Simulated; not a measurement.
# Si2Cu2Pr2, PBE: a self-consistent calculation at fixed positions

Program: an electronic-structure code (development build), plane waves with its own PAW datasets. The cell is strained, with displaced atoms. It was generated, and needn't be a real material.

## Input

Lengths are in Å, energies in eV and positions fractional. Keys for the starting density, mixing and convergence are left out.

```yaml
crystal:
  lattice:
    - [4.276492, -0.073036, 0.010576]
    - [-2.201497, 3.608888, 0.026002]
    - [0.019809, 0.067675, 7.772399]
  atoms:
    - { symbol: Si, position: [0.329866, 0.643497, 0.727727] }
    - { symbol: Si, position: [0.696684, 0.283748, 0.180035] }
    - { symbol: Cu, position: [0.293826, 0.652202, 0.248888] }
    - { symbol: Cu, position: [0.667235, 0.339491, 0.750093] }
    - { symbol: Pr, position: [0.962523, 0.035769, 0.992347] }
    - { symbol: Pr, position: [0.056383, 0.979096, 0.519293] }
kpoints:
  mp_grid: { grid: [5, 5, 3], shift: [0.5, 0.0, 0.5] }
magnetization:
  spin_polarized: true
scf:
  occupations: { method: fermi_dirac }
hamiltonian:
  pseudopotentials: { kind: paw }
  xc: pbe
basis:
  ecutwfc: 420
```

## Result

- Free energy: -28392.7420 eV per cell, -4732.1237 eV per atom (its zero depends on the PAW datasets)
- Energy extrapolated to zero smearing: -28392.5477 eV per cell
- Valence electrons: 72
- k-points at the start of the run: 38
- Spin: collinear
- Total spin moment of the cell: about 4.1 μB

Electrons near each atom are the smooth valence density's integral over a sphere (radii in Å: Si 1.40, Cu 1.40, Pr 1.40). The spheres may overlap, only waves up to 11 Å⁻¹ are summed, and the values aren't ionic charges. The spin moments are the program's own, from other spheres that don't overlap.

| Atom | Electrons | Spin moment, μB |
|---|---|---|
| Si 1 | 3.54 | -0.03 |
| Si 2 | 3.64 | -0.02 |
| Cu 3 | 18.71 | -0.01 |
| Cu 4 | 18.78 | -0.01 |
| Pr 5 | 10.65 | 1.79 |
| Pr 6 | 10.48 | 2.02 |

Long-wave Fourier components of the smooth valence density, as the integral over the cell of the density times exp(-iG·r), in electrons:

| h k l | d, Å | Re | Im |
|---|---|---|---|
| 0 0 1 | 7.771 | 1.21 | 2.18 |
| 0 0 2 | 3.886 | -20.2 | -3.48 |
| 1 -1 0 | 3.725 | -6.74 | -1.03 |
| 1 0 0 | 3.612 | 0.07 | -2.18 |
| 0 1 0 | 3.570 | -5.01 | -1.44 |
| 1 -1 -1 | 3.365 | -24.1 | 1.44 |
| 1 -1 1 | 3.353 | 23.1 | 9.44 |
| 1 0 1 | 3.293 | -24.9 | 1.73 |
| 0 1 1 | 3.266 | 22.6 | -1.87 |
| 1 0 -1 | 3.259 | 25.1 | 7.02 |
| 0 1 -1 | 3.223 | -22.8 | -3.97 |
| 1 -1 -2 | 2.695 | 24.7 | 0.79 |
| 1 -1 2 | 2.683 | 23.4 | 1.19 |
| 1 0 2 | 2.664 | 19.4 | 0.69 |

This state isn't known to be the ground state. An open f shell has many self-consistent states, and a run often ends in a higher one.
